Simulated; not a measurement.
# Se8Dy4Cu2K2, r2SCAN: a self-consistent calculation at fixed positions

Program: an electronic-structure code (development build), plane waves with its own PAW datasets. The cell is a known structure type with other elements put in, at an estimated volume. It was generated, and needn't be a real material.

## Input

Lengths are in Å, energies in eV and positions fractional. Keys for the starting density, mixing and convergence are left out.

```yaml
crystal:
  lattice:
    - [4.095038, 0.0, 0.0]
    - [2.047519, -6.923018, 0.0]
    - [0.0, 0.0, -14.251535]
  atoms:
    - { symbol: Se, position: [0.4365, 0.127, 0.75] }
    - { symbol: Se, position: [0.5635, 0.873, 0.25] }
    - { symbol: Se, position: [0.0, 0.0, 0.0] }
    - { symbol: Se, position: [0.0, 0.0, 0.5] }
    - { symbol: Se, position: [0.734, 0.532, 0.8887] }
    - { symbol: Se, position: [0.266, 0.468, 0.3887] }
    - { symbol: Se, position: [0.266, 0.468, 0.1113] }
    - { symbol: Se, position: [0.734, 0.532, 0.6113] }
    - { symbol: Dy, position: [0.63424, 0.73152, 0.06436] }
    - { symbol: Dy, position: [0.36576, 0.26848, 0.56436] }
    - { symbol: Dy, position: [0.36576, 0.26848, 0.93564] }
    - { symbol: Dy, position: [0.63424, 0.73152, 0.43564] }
    - { symbol: Cu, position: [0.8397, 0.3206, 0.75] }
    - { symbol: Cu, position: [0.1603, 0.6794, 0.25] }
    - { symbol: K, position: [0.1129, 0.7742, 0.75] }
    - { symbol: K, position: [0.8871, 0.2258, 0.25] }
kpoints:
  mp_grid: { grid: [5, 3, 2], shift: [0.5, 0.0, 0.0] }
magnetization:
  spin_polarized: false
scf:
  occupations: { method: fermi_dirac }
  lower_state_search: standard
hamiltonian:
  pseudopotentials: { kind: paw }
  xc: r2scan
basis:
  ecutwfc: 500
```

## Result

- Free energy: -102653.3593 eV per cell, -6415.8350 eV per atom (its zero depends on the PAW datasets)
- Energy extrapolated to zero smearing: -102652.8300 eV per cell
- Valence electrons: 264
- k-points at the start of the run: 16
- Spin: not polarised

Electrons near each atom are the smooth valence density's integral over a sphere (radii in Å: Se 1.40, Dy 1.40, Cu 1.40, K 1.40). The spheres may overlap, only waves up to 11 Å⁻¹ are summed, and the values aren't ionic charges.

| Atom | Electrons |
|---|---|
| Se 1 | 15.18 |
| Se 2 | 15.18 |
| Se 3 | 15.12 |
| Se 4 | 15.12 |
| Se 5 | 15.19 |
| Se 6 | 15.19 |
| Se 7 | 15.19 |
| Se 8 | 15.19 |
| Dy 9 | 17.74 |
| Dy 10 | 17.74 |
| Dy 11 | 17.74 |
| Dy 12 | 17.74 |
| Cu 13 | 18.58 |
| Cu 14 | 18.58 |
| K 15 | 7.86 |
| K 16 | 7.86 |

Long-wave Fourier components of the smooth valence density, as its integral over the cell times exp(-iG·r), in electrons:

| h k l | d, Å | Re | Im |
|---|---|---|---|
| 0 0 2 | 7.126 | 8.15 | 0.00 |
| 0 1 0 | 6.923 | -29.0 | 0.00 |
| 0 1 1 | 6.227 | 57.5 | 0.00 |
| 0 1 -1 | 6.227 | -57.5 | 0.00 |
| 0 1 2 | 4.965 | 6.34 | 0.00 |
| 0 1 -2 | 4.965 | 6.34 | 0.00 |
| 1 0 0 | 3.927 | -15.6 | 0.00 |
| 1 1 0 | 3.927 | -15.6 | 0.00 |
| 0 1 3 | 3.917 | 11.0 | 0.00 |
| 0 1 -3 | 3.917 | -11.0 | 0.00 |
| 1 0 1 | 3.786 | -24.2 | 0.00 |
| 1 0 -1 | 3.786 | 24.2 | 0.00 |
| 1 1 1 | 3.786 | 24.2 | 0.00 |
| 1 1 -1 | 3.786 | -24.2 | 0.00 |

This state isn't known to be the ground state.
